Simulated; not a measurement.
# Ga4Au4Cd4, PBE: a self-consistent calculation at fixed positions

Program: an electronic-structure code (development build), plane waves with its own PAW datasets. The cell is a known structure type with other elements put in, then strained and with its atoms displaced. It was generated, and needn't be a real material.

## Input

Lengths are in Å, energies in eV and positions fractional. Keys for the starting density, mixing and convergence are left out.

```yaml
crystal:
  lattice:
    - [7.420578, -0.171064, 0.104297]
    - [-0.106698, 4.537694, 0.086386]
    - [0.110757, 0.147076, 7.70862]
  atoms:
    - { symbol: Ga, position: [0.16972, 0.265934, 0.064412] }
    - { symbol: Ga, position: [0.324757, 0.76307, 0.576553] }
    - { symbol: Ga, position: [0.656839, 0.235973, 0.419035] }
    - { symbol: Ga, position: [0.81501, 0.759333, 0.920827] }
    - { symbol: Au, position: [0.308722, 0.221587, 0.405587] }
    - { symbol: Au, position: [0.211639, 0.705713, 0.933152] }
    - { symbol: Au, position: [0.780065, 0.284575, 0.072129] }
    - { symbol: Au, position: [0.697935, 0.714353, 0.591912] }
    - { symbol: Cd, position: [0.019568, 0.271976, 0.716547] }
    - { symbol: Cd, position: [0.492854, 0.767904, 0.200252] }
    - { symbol: Cd, position: [0.51425, 0.289192, 0.794039] }
    - { symbol: Cd, position: [0.002867, 0.738012, 0.291393] }
kpoints:
  mp_grid: { grid: [3, 4, 3], shift: [0.5, 0.5, 0.0] }
magnetization:
  spin_polarized: false
scf:
  occupations: { method: fermi_dirac }
  lower_state_search: "off"
hamiltonian:
  pseudopotentials: { kind: paw }
  xc: pbe
basis:
  ecutwfc: 420
```

## Result

- Free energy: -100747.2318 eV per cell, -8395.6026 eV per atom (its zero depends on the PAW datasets)
- Energy extrapolated to zero smearing: -100747.1329 eV per cell
- Valence electrons: 208
- k-points at the start of the run: 18
- Spin: not polarised

Electrons near each atom are the smooth valence density's integral over a sphere (radii in Å: Ga 1.40, Au 1.40, Cd 1.40). The spheres may overlap, only waves up to 11 Å⁻¹ are summed, and the values aren't ionic charges.

| Atom | Electrons |
|---|---|
| Ga 1 | 12.20 |
| Ga 2 | 11.93 |
| Ga 3 | 11.93 |
| Ga 4 | 11.98 |
| Au 5 | 17.89 |
| Au 6 | 17.96 |
| Au 7 | 17.87 |
| Au 8 | 17.86 |
| Cd 9 | 18.60 |
| Cd 10 | 18.62 |
| Cd 11 | 18.66 |
| Cd 12 | 18.59 |

Long-wave Fourier components of the smooth valence density, as its integral over the cell times exp(-iG·r), in electrons:

| h k l | d, Å | Re | Im |
|---|---|---|---|
| 0 0 1 | 7.702 | 5.14 | 0.36 |
| 1 0 0 | 7.412 | -6.01 | -1.52 |
| 1 0 1 | 5.422 | 12.9 | 2.34 |
| 1 0 -1 | 5.263 | 19.7 | -0.23 |
| 0 1 0 | 4.531 | -12.4 | 0.18 |
| 0 1 1 | 3.974 | 6.31 | -9.79 |
| 1 -1 0 | 3.950 | -4.27 | -4.45 |
| 0 0 2 | 3.851 | -0.50 | 1.49 |
| 0 1 -1 | 3.841 | -21.1 | 8.27 |
| 1 1 0 | 3.787 | -3.27 | -1.98 |
| 2 0 0 | 3.706 | -7.96 | -8.32 |
| 1 -1 -1 | 3.541 | -7.19 | 0.86 |
| 1 -1 1 | 3.489 | -18.8 | 16.9 |
| 1 1 1 | 3.465 | 16.1 | 5.71 |

This state isn't known to be the ground state.
